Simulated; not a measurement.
# Cu2Co4O8, PBE +U: a self-consistent calculation at fixed positions

Program: an electronic-structure code (development build), plane waves with its own PAW datasets. The cell is a known structure type with other elements put in, at an estimated volume. It was generated, and needn't be a real material.

## Input

Lengths are in Å, energies in eV and positions fractional. Keys for the starting density, mixing and convergence are left out.

```yaml
crystal:
  lattice:
    - [0.0, 4.20717928, 4.20717928]
    - [4.20717928, 0.0, 4.20717928]
    - [4.20717928, 4.20717928, 0.0]
  atoms:
    - { symbol: Cu, position: [0.125, 0.125, 0.125] }
    - { symbol: Cu, position: [0.875, 0.875, 0.875] }
    - { symbol: Co, position: [0.5, 0.5, 0.5] }
    - { symbol: Co, position: [0.0, 0.5, 0.5] }
    - { symbol: Co, position: [0.5, 0.5, 0.0] }
    - { symbol: Co, position: [0.5, 0.0, 0.5] }
    - { symbol: O, position: [0.26265, 0.26265, 0.26265] }
    - { symbol: O, position: [0.28795, 0.73735, 0.73735] }
    - { symbol: O, position: [0.26265, 0.26265, 0.71205] }
    - { symbol: O, position: [0.73735, 0.28795, 0.73735] }
    - { symbol: O, position: [0.71205, 0.26265, 0.26265] }
    - { symbol: O, position: [0.73735, 0.73735, 0.73735] }
    - { symbol: O, position: [0.26265, 0.71205, 0.26265] }
    - { symbol: O, position: [0.73735, 0.73735, 0.28795] }
kpoints:
  mp_grid: { grid: [4, 4, 4], shift: [0.0, 0.0, 0.0] }
magnetization:
  spin_polarized: true
scf:
  occupations: { method: methfessel_paxton, width: 0.013 }
hamiltonian:
  pseudopotentials: { kind: paw }
  xc: pbe
  hubbard:
    projectors: all-electron-ortho-atomic
    sites:
      - { species: Co, l: d, u_eff: 5.88 }
      - { species: Cu, l: d, u_eff: 4.42 }
basis:
  ecutwfc: 420
```

## Result

- Free energy: -38273.5312 eV per cell, -2733.8237 eV per atom (its zero depends on the PAW datasets)
- Energy extrapolated to zero smearing: -38273.5312 eV per cell
- Valence electrons: 154
- k-points at the start of the run: 36 (the crystal's symmetry wasn't imposed)
- Spin: collinear
- Total spin moment of the cell: about 6.0 μB

Electrons near each atom are the smooth valence density's integral over a sphere (radii in Å: Cu 1.40, Co 1.39, O 0.95). The spheres may overlap, only waves up to 11 Å⁻¹ are summed, and the values aren't ionic charges. The spin moments are the program's own, from other spheres that don't overlap.

| Atom | Electrons | Spin moment, μB |
|---|---|---|
| Cu 1 | 18.68 | -0.45 |
| Cu 2 | 18.68 | -0.45 |
| Co 3 | 16.94 | 2.19 |
| Co 4 | 16.94 | 2.19 |
| Co 5 | 16.94 | 2.19 |
| Co 6 | 16.94 | 2.20 |
| O 7 | 5.62 | -0.30 |
| O 8 | 5.62 | -0.31 |
| O 9 | 5.62 | -0.30 |
| O 10 | 5.62 | -0.32 |
| O 11 | 5.62 | -0.31 |
| O 12 | 5.62 | -0.30 |
| O 13 | 5.62 | -0.32 |
| O 14 | 5.62 | -0.30 |

Long-wave Fourier components of the smooth valence density, as its integral over the cell times exp(-iG·r), in electrons:

| h k l | d, Å | Re | Im |
|---|---|---|---|
| 0 0 1 | 4.858 | -10.7 | 0.00 |
| 0 1 0 | 4.858 | -10.7 | 0.00 |
| 1 0 0 | 4.858 | -10.7 | 0.00 |
| 1 1 1 | 4.858 | 10.7 | 0.00 |
| 0 1 -1 | 2.975 | 29.8 | 0.00 |
| 1 0 -1 | 2.975 | 29.8 | 0.00 |
| 1 1 2 | 2.975 | -29.8 | 0.00 |
| 1 2 1 | 2.975 | -29.8 | 0.00 |
| 1 -1 0 | 2.975 | 29.8 | 0.00 |
| 2 1 1 | 2.975 | -29.8 | 0.00 |
| 0 1 2 | 2.537 | -40.1 | 0.00 |
| 0 2 1 | 2.537 | -40.3 | 0.00 |
| 1 0 2 | 2.537 | -40.2 | 0.00 |
| 1 1 -1 | 2.537 | 40.2 | 0.00 |

This state isn't known to be the ground state.
